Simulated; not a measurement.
# PdPtF6, HSE06: a self-consistent calculation at fixed positions

Program: an electronic-structure code (development build), plane waves with its own PAW datasets. The cell is strained, with displaced atoms. It was generated, and needn't be a real material.

## Input

Lengths are in Å, energies in eV and positions fractional. Keys for the starting density, mixing and convergence are left out.

```yaml
crystal:
  lattice:
    - [5.087742, -0.009377, 0.011483]
    - [-2.551991, 4.398518, -0.009745]
    - [0.01629, -2.933595, 4.851873]
  atoms:
    - { symbol: Pd, position: [0.992548, 0.996239, 0.968645] }
    - { symbol: Pt, position: [0.506128, 0.962187, 0.516671] }
    - { symbol: F, position: [0.271222, 0.203437, 0.788436] }
    - { symbol: F, position: [0.589606, 0.887578, 0.757991] }
    - { symbol: F, position: [0.868171, 0.459435, 0.775712] }
    - { symbol: F, position: [0.726159, 0.842318, 0.25358] }
    - { symbol: F, position: [0.412594, 0.170864, 0.209862] }
    - { symbol: F, position: [0.097734, 0.57307, 0.29594] }
kpoints:
  mp_grid: { grid: [3, 3, 2], shift: [0, 0, 0] }
magnetization:
  spin_polarized: false
scf:
  occupations: { method: methfessel_paxton, width: 0.0281 }
hamiltonian:
  pseudopotentials: { kind: paw }
  xc: hse06
basis:
  ecutwfc: 420
```

## Result

The hybrid ran on the mesh above. Its free energy and density were then corrected to a 4×5×4 mesh, by adding the change that a PBE run showed between the two meshes.

- Free energy: -24339.1067 eV per cell, -3042.3883 eV per atom (its zero depends on the PAW datasets)
- Valence electrons: 78
- k-points at the start of the run: 10
- Spin: not polarised

Electrons near each atom are the smooth valence density's integral over a sphere (radii in Å: Pd 1.40, Pt 1.40, F 0.96). The spheres may overlap, only waves up to 11 Å⁻¹ are summed, and the values aren't ionic charges.

| Atom | Electrons |
|---|---|
| Pd 1 | 17.21 |
| Pt 2 | 17.78 |
| F 3 | 6.71 |
| F 4 | 6.96 |
| F 5 | 6.74 |
| F 6 | 6.72 |
| F 7 | 6.65 |
| F 8 | 6.77 |

Long-wave Fourier components of the smooth valence density, as the integral over the cell of the density times exp(-iG·r), in electrons:

| h k l | d, Å | Re | Im |
|---|---|---|---|
| 0 0 1 | 4.849 | 2.91 | 4.45 |
| 1 -1 0 | 4.215 | -1.43 | 2.70 |
| 1 0 0 | 4.212 | -2.20 | 2.16 |
| 0 1 -1 | 4.208 | -2.62 | -10.1 |
| 1 -1 1 | 3.779 | 25.6 | -5.01 |
| 0 1 0 | 3.758 | 26.3 | 2.15 |
| 1 0 -1 | 3.757 | 25.3 | -1.08 |
| 1 0 1 | 2.806 | 16.3 | 0.23 |
| 0 1 -2 | 2.804 | 19.0 | 4.55 |
| 1 -1 -1 | 2.799 | 23.0 | -5.42 |
| 2 -1 0 | 2.544 | 3.75 | -5.25 |
| 1 -2 1 | 2.543 | 6.78 | -6.64 |
| 1 1 -1 | 2.534 | 2.05 | 0.79 |
| 1 -1 2 | 2.434 | 1.16 | 6.13 |

This state isn't known to be the ground state.
